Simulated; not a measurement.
# Zr4P8, PBE: a self-consistent calculation at fixed positions

Program: an electronic-structure code (development build), plane waves with its own PAW datasets. The cell matches entry 8104001 of the Crystallography Open Database, at 1.021 times its volume per atom.

## Input

Lengths are in Å, energies in eV and positions fractional. Keys for the starting density, mixing and convergence are left out.

```yaml
crystal:
  lattice:
    - [6.550459, 0.0, 0.0]
    - [0.0, 3.541477, 0.0]
    - [0.0, 0.0, 8.818196]
  atoms:
    - { symbol: Zr, position: [0.28038, 0.25, 0.16277] }
    - { symbol: Zr, position: [0.21962, 0.75, 0.66277] }
    - { symbol: Zr, position: [0.78038, 0.25, 0.33723] }
    - { symbol: Zr, position: [0.71962, 0.75, 0.83723] }
    - { symbol: P, position: [0.9049, 0.25, 0.6446] }
    - { symbol: P, position: [0.5951, 0.75, 0.1446] }
    - { symbol: P, position: [0.4049, 0.25, 0.8554] }
    - { symbol: P, position: [0.0951, 0.75, 0.3554] }
    - { symbol: P, position: [0.8908, 0.25, 0.0396] }
    - { symbol: P, position: [0.6092, 0.75, 0.5396] }
    - { symbol: P, position: [0.3908, 0.25, 0.4604] }
    - { symbol: P, position: [0.1092, 0.75, 0.9604] }
kpoints:
  mp_grid: { grid: [3, 5, 2], shift: [0.0, 0.0, 0.0] }
magnetization:
  spin_polarized: false
scf:
  occupations: { method: fermi_dirac }
  lower_state_search: "off"
hamiltonian:
  pseudopotentials: { kind: paw }
  xc: pbe
basis:
  ecutwfc: 420
```

## Result

- Free energy: -22792.9241 eV per cell, -1899.4103 eV per atom (its zero depends on the PAW datasets)
- Energy extrapolated to zero smearing: -22792.8929 eV per cell
- Valence electrons: 88
- k-points at the start of the run: 12
- Spin: not polarised

Electrons near each atom are the smooth valence density's integral over a sphere (radii in Å: Zr 1.40, P 1.39). The spheres may overlap, only waves up to 11 Å⁻¹ are summed, and the values aren't ionic charges.

| Atom | Electrons |
|---|---|
| Zr 1 | 10.11 |
| Zr 2 | 10.11 |
| Zr 3 | 10.11 |
| Zr 4 | 10.11 |
| P 5 | 4.61 |
| P 6 | 4.61 |
| P 7 | 4.61 |
| P 8 | 4.61 |
| P 9 | 4.72 |
| P 10 | 4.72 |
| P 11 | 4.72 |
| P 12 | 4.72 |

Long-wave Fourier components of the smooth valence density, as its integral over the cell times exp(-iG·r), in electrons:

| h k l | d, Å | Re | Im |
|---|---|---|---|
| 1 0 1 | 5.258 | -0.37 | 0.00 |
| 1 0 -1 | 5.258 | -0.37 | 0.00 |
| 0 0 2 | 4.409 | -7.56 | 0.00 |
| 1 0 2 | 3.658 | -16.7 | 0.00 |
| 1 0 -2 | 3.658 | 16.7 | 0.00 |
| 0 1 1 | 3.286 | -17.5 | 0.00 |
| 0 1 -1 | 3.286 | 17.5 | 0.00 |
| 2 0 0 | 3.275 | -19.3 | 0.00 |
| 2 0 1 | 3.070 | 3.89 | 0.00 |
| 2 0 -1 | 3.070 | -3.89 | 0.00 |
| 1 1 1 | 2.937 | -9.93 | 0.00 |
| 1 1 -1 | 2.937 | -9.93 | 0.00 |
| 1 -1 1 | 2.937 | 9.93 | 0.00 |
| 1 -1 -1 | 2.937 | 9.93 | 0.00 |

This state isn't known to be the ground state.
